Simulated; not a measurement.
# Ti2O4, r2SCAN: a self-consistent calculation at fixed positions

Program: an electronic-structure code (development build), plane waves with its own PAW datasets. The cell is strained, with displaced atoms. It was generated, and needn't be a real material.

## Input

Lengths are in Å, energies in eV and positions fractional. Keys for the starting density, mixing and convergence are left out.

```yaml
crystal:
  lattice:
    - [-1.87927715, 1.83981971, 4.731346]
    - [1.76927832, -1.93173761, 4.72415926]
    - [1.90681133, 1.95927179, -4.76788119]
  atoms:
    - { symbol: Ti, position: [0.01794482, 0.03014575, 0.04447451] }
    - { symbol: Ti, position: [0.75052376, 0.30021532, 0.50809302] }
    - { symbol: O, position: [0.16731236, 0.16148667, 0.97337539] }
    - { symbol: O, position: [0.92360882, 0.43312977, 0.48680086] }
    - { symbol: O, position: [0.57282046, 0.08553155, 0.46026247] }
    - { symbol: O, position: [0.83241649, 0.83909689, 0.01678406] }
kpoints:
  mp_grid: { grid: [5, 5, 7], shift: [0.0, 0.0, 0.5] }
magnetization:
  spin_polarized: false
scf:
  occupations: { method: gaussian, width: 0.0813 }
  lower_state_search: "off"
hamiltonian:
  pseudopotentials: { kind: paw }
  xc: r2scan
basis:
  ecutwfc: 500
```

## Result

- Free energy: -7284.0469 eV per cell, -1214.0078 eV per atom (its zero depends on the PAW datasets)
- Energy extrapolated to zero smearing: -7284.0469 eV per cell
- Valence electrons: 48
- k-points at the start of the run: 88
- Spin: not polarised

Electrons near each atom are the smooth valence density's integral over a sphere (radii in Å: Ti 1.40, O 0.95). The spheres may overlap, only waves up to 11 Å⁻¹ are summed, and the values aren't ionic charges.

| Atom | Electrons |
|---|---|
| Ti 1 | 13.35 |
| Ti 2 | 14.04 |
| O 3 | 5.91 |
| O 4 | 6.16 |
| O 5 | 5.96 |
| O 6 | 6.06 |

Long-wave Fourier components of the smooth valence density, as its integral over the cell times exp(-iG·r), in electrons:

| h k l | d, Å | Re | Im |
|---|---|---|---|
| 1 1 -1 | 4.726 | -0.68 | 1.17 |
| 0 1 -1 | 3.548 | 15.4 | 13.5 |
| 1 0 0 | 3.501 | 12.8 | 11.6 |
| 1 0 -1 | 3.453 | 11.0 | -11.8 |
| 0 1 0 | 3.399 | 10.2 | -13.4 |
| 0 0 1 | 2.660 | -0.19 | -2.61 |
| 1 -1 0 | 2.622 | 0.30 | -2.09 |
| 1 2 -2 | 2.448 | -1.41 | 2.86 |
| 2 1 -2 | 2.420 | -3.06 | -0.10 |
| 2 1 -1 | 2.403 | -1.88 | 1.31 |
| 1 2 -1 | 2.365 | -0.67 | -3.36 |
| 2 2 -2 | 2.363 | 5.17 | -1.60 |
| 1 1 -2 | 2.349 | 3.07 | 1.81 |
| 2 0 -1 | 2.296 | 3.03 | 1.26 |

This state isn't known to be the ground state.
